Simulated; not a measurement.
# Sr2PdO3, r2SCAN: a self-consistent calculation at fixed positions

Program: an electronic-structure code (development build), plane waves with its own PAW datasets. The cell is strained, with displaced atoms. It was generated, and needn't be a real material.

## Input

Lengths are in Å, energies in eV and positions fractional. Keys for the starting density, mixing and convergence are left out.

```yaml
crystal:
  lattice:
    - [0.001113, 3.477298, 0.003834]
    - [3.83809, 0.001247, 0.022575]
    - [1.883095, 1.732328, -6.250414]
  atoms:
    - { symbol: Sr, position: [0.361755, 0.364759, 0.30357] }
    - { symbol: Sr, position: [0.649359, 0.632464, 0.722289] }
    - { symbol: Pd, position: [0.028303, 0.001435, 0.987982] }
    - { symbol: O, position: [0.980579, 0.497534, 0.99408] }
    - { symbol: O, position: [0.137372, 0.155749, 0.665295] }
    - { symbol: O, position: [0.845764, 0.860337, 0.320844] }
kpoints:
  mp_grid: { grid: [5, 5, 3], shift: [0.0, 0.5, 0.0] }
magnetization:
  spin_polarized: false
scf:
  occupations: { method: fermi_dirac }
  lower_state_search: "off"
hamiltonian:
  pseudopotentials: { kind: paw }
  xc: r2scan
basis:
  ecutwfc: 500
```

## Result

- Free energy: -15807.1222 eV per cell, -2634.5204 eV per atom (its zero depends on the PAW datasets)
- Energy extrapolated to zero smearing: -15807.1217 eV per cell
- Valence electrons: 56
- k-points at the start of the run: 38
- Spin: not polarised

Electrons near each atom are the smooth valence density's integral over a sphere (radii in Å: Sr 1.40, Pd 1.40, O 0.95). The spheres may overlap, only waves up to 11 Å⁻¹ are summed, and the values aren't ionic charges.

| Atom | Electrons |
|---|---|
| Sr 1 | 8.20 |
| Sr 2 | 8.23 |
| Pd 3 | 17.89 |
| O 4 | 5.86 |
| O 5 | 5.72 |
| O 6 | 5.67 |

Long-wave Fourier components of the smooth valence density, as the integral over the cell of the density times exp(-iG·r), in electrons:

| h k l | d, Å | Re | Im |
|---|---|---|---|
| 0 0 1 | 6.263 | 12.3 | 1.50 |
| 0 1 0 | 3.682 | 6.60 | -0.56 |
| 0 1 1 | 3.658 | 6.12 | 1.04 |
| 1 0 0 | 3.353 | 16.4 | -1.08 |
| 1 0 1 | 3.349 | 14.8 | 0.61 |
| 0 0 2 | 3.132 | 2.74 | 3.11 |
| 0 1 -1 | 2.842 | 5.78 | 0.66 |
| 0 1 2 | 2.809 | 5.94 | -0.38 |
| 1 0 -1 | 2.675 | 13.3 | -2.00 |
| 1 0 2 | 2.669 | 13.5 | -2.09 |
| 1 1 1 | 2.578 | 21.5 | -2.30 |
| 1 -1 0 | 2.576 | 21.6 | -1.64 |
| 1 1 0 | 2.392 | 2.16 | -2.26 |
| 1 -1 1 | 2.388 | 0.63 | -1.80 |

This state isn't known to be the ground state.
